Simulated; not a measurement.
# Si2Ni2Pr, PBE: a self-consistent calculation at fixed positions

Program: an electronic-structure code (development build), plane waves with its own PAW datasets. The cell is strained, with displaced atoms. It was generated, and needn't be a real material.

## Input

Lengths are in Å, energies in eV and positions fractional. Keys for the starting density, mixing and convergence are left out.

```yaml
crystal:
  lattice:
    - [0.019395, 4.089639, 0.04152]
    - [3.999102, 0.019395, 0.021534]
    - [1.983638, 2.005138, -4.752812]
  atoms:
    - { symbol: Si, position: [0.387194, 0.356294, 0.265167] }
    - { symbol: Si, position: [0.662919, 0.624914, 0.724443] }
    - { symbol: Ni, position: [0.203808, 0.714807, 0.51179] }
    - { symbol: Ni, position: [0.726518, 0.246644, 0.528271] }
    - { symbol: Pr, position: [0.997018, 0.000514, 0.005675] }
kpoints:
  mp_grid: { grid: [5, 5, 4], shift: [0.5, 0.5, 0.5] }
magnetization:
  spin_polarized: false
scf:
  occupations: { method: fermi_dirac }
  lower_state_search: "off"
hamiltonian:
  pseudopotentials: { kind: paw }
  xc: pbe
basis:
  ecutwfc: 420
```

## Result

- Free energy: -19888.6810 eV per cell, -3977.7362 eV per atom (its zero depends on the PAW datasets)
- Energy extrapolated to zero smearing: -19888.4679 eV per cell
- Valence electrons: 57
- k-points at the start of the run: 50
- Spin: not polarised

Electrons near each atom are the smooth valence density's integral over a sphere (radii in Å: Si 1.40, Ni 1.38, Pr 1.40). The spheres may overlap, only waves up to 11 Å⁻¹ are summed, and the values aren't ionic charges.

| Atom | Electrons |
|---|---|
| Si 1 | 3.61 |
| Si 2 | 4.05 |
| Ni 3 | 18.08 |
| Ni 4 | 18.06 |
| Pr 5 | 10.46 |

Long-wave Fourier components of the smooth valence density, as its integral over the cell times exp(-iG·r), in electrons:

| h k l | d, Å | Re | Im |
|---|---|---|---|
| 0 0 1 | 4.783 | -23.3 | 3.68 |
| 1 0 0 | 3.788 | 7.17 | 1.00 |
| 1 0 1 | 3.732 | 1.24 | -0.15 |
| 0 1 0 | 3.703 | 1.94 | -0.54 |
| 0 1 1 | 3.676 | 9.43 | -0.53 |
| 1 1 1 | 2.873 | -18.4 | -5.82 |
| 1 -1 0 | 2.845 | -19.6 | -2.95 |
| 1 0 -1 | 2.540 | 4.72 | -0.15 |
| 0 1 -1 | 2.506 | 6.17 | 0.45 |
| 1 0 2 | 2.490 | 9.19 | -0.46 |
| 1 1 0 | 2.487 | 26.6 | 8.18 |
| 0 1 2 | 2.480 | -0.06 | 0.47 |
| 1 -1 -1 | 2.453 | 27.3 | 5.69 |
| 1 1 2 | 2.439 | 26.9 | 1.88 |

This state isn't known to be the ground state.
